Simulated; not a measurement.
# Fe6Pd2, r2SCAN: a self-consistent calculation at fixed positions

Program: an electronic-structure code (development build), plane waves with its own PAW datasets. The cell is a known structure type with other elements put in, at an estimated volume. It was generated, and needn't be a real material.

## Input

Lengths are in Å, energies in eV and positions fractional. Keys for the starting density, mixing and convergence are left out.

```yaml
crystal:
  lattice:
    - [4.614288, 0.0, 0.0]
    - [0.0, 4.614288, 0.0]
    - [0.0, 0.0, 4.614288]
  atoms:
    - { symbol: Fe, position: [0.25, 0.0, 0.5] }
    - { symbol: Fe, position: [0.5, 0.75, 0.0] }
    - { symbol: Fe, position: [0.75, 0.0, 0.5] }
    - { symbol: Fe, position: [0.5, 0.25, 0.0] }
    - { symbol: Fe, position: [0.0, 0.5, 0.75] }
    - { symbol: Fe, position: [0.0, 0.5, 0.25] }
    - { symbol: Pd, position: [0.0, 0.0, 0.0] }
    - { symbol: Pd, position: [0.5, 0.5, 0.5] }
kpoints:
  mp_grid: { grid: [4, 4, 4], shift: [0.5, 0.5, 0.5] }
magnetization:
  spin_polarized: false
scf:
  occupations: { method: fermi_dirac }
  lower_state_search: "off"
hamiltonian:
  pseudopotentials: { kind: paw }
  xc: r2scan
basis:
  ecutwfc: 500
```

## Result

- Free energy: -40878.9653 eV per cell, -5109.8707 eV per atom (its zero depends on the PAW datasets)
- Energy extrapolated to zero smearing: -40878.6592 eV per cell
- Valence electrons: 132
- k-points at the start of the run: 4
- Spin: not polarised

Electrons near each atom are the smooth valence density's integral over a sphere (radii in Å: Fe 1.40, Pd 1.40). The spheres may overlap, only waves up to 11 Å⁻¹ are summed, and the values aren't ionic charges.

| Atom | Electrons |
|---|---|
| Fe 1 | 15.90 |
| Fe 2 | 15.90 |
| Fe 3 | 15.90 |
| Fe 4 | 15.90 |
| Fe 5 | 15.90 |
| Fe 6 | 15.90 |
| Pd 7 | 17.73 |
| Pd 8 | 17.73 |

Long-wave Fourier components of the smooth valence density, as the integral over the cell of the density times exp(-iG·r), in electrons:

| h k l | d, Å | Re | Im |
|---|---|---|---|
| 0 1 1 | 3.263 | 0.79 | 0.00 |
| 0 1 -1 | 3.263 | 0.79 | 0.00 |
| 1 0 1 | 3.263 | 0.79 | 0.00 |
| 1 0 -1 | 3.263 | 0.79 | 0.00 |
| 1 1 0 | 3.263 | 0.79 | 0.00 |
| 1 -1 0 | 3.263 | 0.79 | 0.00 |
| 0 0 2 | 2.307 | 36.9 | 0.00 |
| 0 2 0 | 2.307 | 36.9 | 0.00 |
| 2 0 0 | 2.307 | 36.9 | 0.00 |
| 0 1 2 | 2.064 | 34.4 | 0.00 |
| 0 1 -2 | 2.064 | 34.4 | 0.00 |
| 0 2 1 | 2.064 | -34.4 | 0.00 |
| 0 2 -1 | 2.064 | -34.4 | 0.00 |
| 1 0 2 | 2.064 | -34.4 | 0.00 |

This state isn't known to be the ground state. Spin polarisation was switched off, and a magnetic state may lie much lower.
